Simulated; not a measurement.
# HfPd, PBE with spin-orbit coupling: a self-consistent calculation at fixed positions

Program: an electronic-structure code (development build), plane waves with its own PAW datasets. The cell is a known structure type with other elements put in, then strained and with its atoms displaced. It was generated, and needn't be a real material.

## Input

Lengths are in Å, energies in eV and positions fractional. Keys for the starting density, mixing and convergence are left out.

```yaml
crystal:
  lattice:
    - [3.06726, -0.058319, 0.046382]
    - [-0.058319, 3.278635, -0.040688]
    - [0.046382, -0.040688, 3.273588]
  atoms:
    - { symbol: Hf, position: [0.995852, 0.954644, 0.975219] }
    - { symbol: Pd, position: [0.502164, 0.511465, 0.468548], spin: 1, spin_axis: [0.01417, -0.01243, 0.99982] }
kpoints:
  mp_grid: { grid: [6, 6, 6], shift: [0.5, 0.0, 0.0] }
magnetization:
  noncollinear: true
  spin_orbit: true
scf:
  occupations: { method: methfessel_paxton, width: 0.0175 }
hamiltonian:
  pseudopotentials: { kind: paw_fr }
  xc: pbe
basis:
  ecutwfc: 420
```

## Result

- Free energy: -22715.6855 eV per cell, -11357.8427 eV per atom (its zero depends on the PAW datasets)
- Energy extrapolated to zero smearing: -22715.6855 eV per cell
- Valence electrons: 44
- k-points at the start of the run: 216
- Spin: spinor wavefunctions
- Total spin moment of the cell: about (0.0, 0.0, 0.0) μB

Electrons near each atom are the smooth valence density's integral over a sphere (radii in Å: Hf 1.40, Pd 1.40). The spheres may overlap, only waves up to 11 Å⁻¹ are summed, and the values aren't ionic charges. The spin moments are the program's own, under a smooth weight round each atom that overlaps its neighbours', so an atom can show some of a neighbour's spin and they needn't add up to the total.

| Atom | Electrons | Spin moment (x, y, z), μB |
|---|---|---|
| Hf 1 | 24.20 | 0.01, 0.00, 0.01 |
| Pd 2 | 17.68 | 0.00, 0.00, 0.01 |

Long-wave Fourier components of the smooth valence density, as its integral over the cell times exp(-iG·r), in electrons:

| h k l | d, Å | Re | Im |
|---|---|---|---|
| 0 1 0 | 3.276 | 5.22 | 6.10 |
| 0 0 1 | 3.272 | 5.95 | 0.40 |
| 1 0 0 | 3.065 | 5.75 | 0.63 |
| 0 1 -1 | 2.343 | 23.0 | -0.59 |
| 0 1 1 | 2.288 | 21.4 | 7.07 |
| 1 -1 0 | 2.280 | 22.2 | -3.05 |
| 1 0 1 | 2.269 | 22.2 | 4.10 |
| 1 0 -1 | 2.205 | 21.6 | -3.52 |
| 1 1 0 | 2.199 | 21.2 | 3.38 |
| 1 -1 1 | 1.905 | 4.87 | -2.89 |
| 1 -1 -1 | 1.838 | 3.73 | -3.52 |
| 1 1 1 | 1.829 | 3.45 | 4.19 |
| 1 1 -1 | 1.821 | 4.68 | 3.41 |
| 0 2 0 | 1.638 | 12.8 | 4.19 |

This state isn't known to be the ground state.
